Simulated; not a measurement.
# Cm8As8, PBE: a self-consistent calculation at fixed positions

Program: an electronic-structure code (development build), plane waves with its own PAW datasets. The cell is strained, with displaced atoms. It was generated, and needn't be a real material.

## Input

Lengths are in Å, energies in eV and positions fractional. Keys for the starting density, mixing and convergence are left out.

```yaml
crystal:
  lattice:
    - [-2.809294, 6.056852, 3.240593]
    - [5.662001, 0.196132, 6.132334]
    - [2.871, 5.922426, -2.910034]
  atoms:
    - { symbol: Cm, position: [0.262321, 0.504573, 0.247515] }
    - { symbol: Cm, position: [0.251393, 0.006369, 0.2662] }
    - { symbol: Cm, position: [0.748618, 0.749325, 0.268721] }
    - { symbol: Cm, position: [0.767863, 0.003422, 0.738055] }
    - { symbol: Cm, position: [0.738086, 0.258863, 0.256624] }
    - { symbol: Cm, position: [0.744235, 0.49082, 0.759047] }
    - { symbol: Cm, position: [0.261762, 0.249357, 0.74433] }
    - { symbol: Cm, position: [0.260365, 0.747079, 0.73735] }
    - { symbol: As, position: [0.995755, 0.000984, 0.986954] }
    - { symbol: As, position: [0.009919, 0.502938, 0.002108] }
    - { symbol: As, position: [0.504006, 0.504702, 0.506086] }
    - { symbol: As, position: [0.499778, 0.743857, 0.995161] }
    - { symbol: As, position: [0.497436, 0.007975, 0.488185] }
    - { symbol: As, position: [0.510641, 0.252247, 0.994692] }
    - { symbol: As, position: [0.999697, 0.246552, 0.485518] }
    - { symbol: As, position: [0.00053, 0.753347, 0.499907] }
kpoints:
  mp_grid: { grid: [3, 2, 3], shift: [0.5, 0.5, 0.0] }
magnetization:
  spin_polarized: false
scf:
  occupations: { method: fermi_dirac }
  lower_state_search: "off"
hamiltonian:
  pseudopotentials: { kind: paw }
  xc: pbe
basis:
  ecutwfc: 420
```

## Result

- Free energy: -168386.1070 eV per cell, -10524.1317 eV per atom (its zero depends on the PAW datasets)
- Energy extrapolated to zero smearing: -168383.3595 eV per cell
- Valence electrons: 264
- k-points at the start of the run: 9
- Spin: not polarised

Electrons near each atom are the smooth valence density's integral over a sphere (radii in Å: Cm 1.40, As 1.40). The spheres may overlap, only waves up to 11 Å⁻¹ are summed, and the values aren't ionic charges.

| Atom | Electrons |
|---|---|
| Cm 1 | 15.43 |
| Cm 2 | 15.46 |
| Cm 3 | 15.43 |
| Cm 4 | 15.45 |
| Cm 5 | 15.44 |
| Cm 6 | 15.44 |
| Cm 7 | 15.43 |
| Cm 8 | 15.45 |
| As 9 | 14.10 |
| As 10 | 14.12 |
| As 11 | 14.26 |
| As 12 | 14.13 |
| As 13 | 14.24 |
| As 14 | 14.19 |
| As 15 | 14.20 |
| As 16 | 14.20 |

Long-wave Fourier components of the smooth valence density, as its integral over the cell times exp(-iG·r), in electrons:

| h k l | d, Å | Re | Im |
|---|---|---|---|
| 0 1 0 | 8.314 | -1.35 | -1.58 |
| 1 0 0 | 6.939 | -3.64 | 0.49 |
| 0 0 1 | 6.752 | -5.84 | 0.15 |
| 1 0 1 | 5.983 | -0.11 | 1.58 |
| 1 1 0 | 5.584 | 6.49 | 1.34 |
| 0 1 -1 | 5.342 | -4.53 | -1.76 |
| 0 1 1 | 5.146 | -4.99 | -0.82 |
| 1 -1 0 | 5.103 | 2.56 | -1.56 |
| 1 1 1 | 4.963 | 0.10 | 6.29 |
| 1 -1 1 | 4.756 | -1.91 | 4.13 |
| 1 0 -1 | 4.172 | 0.07 | -0.15 |
| 0 2 0 | 4.157 | -0.10 | -3.24 |
| 1 1 -1 | 3.852 | 2.42 | -3.19 |
| 1 2 0 | 3.719 | -1.76 | 0.63 |

This state isn't known to be the ground state.
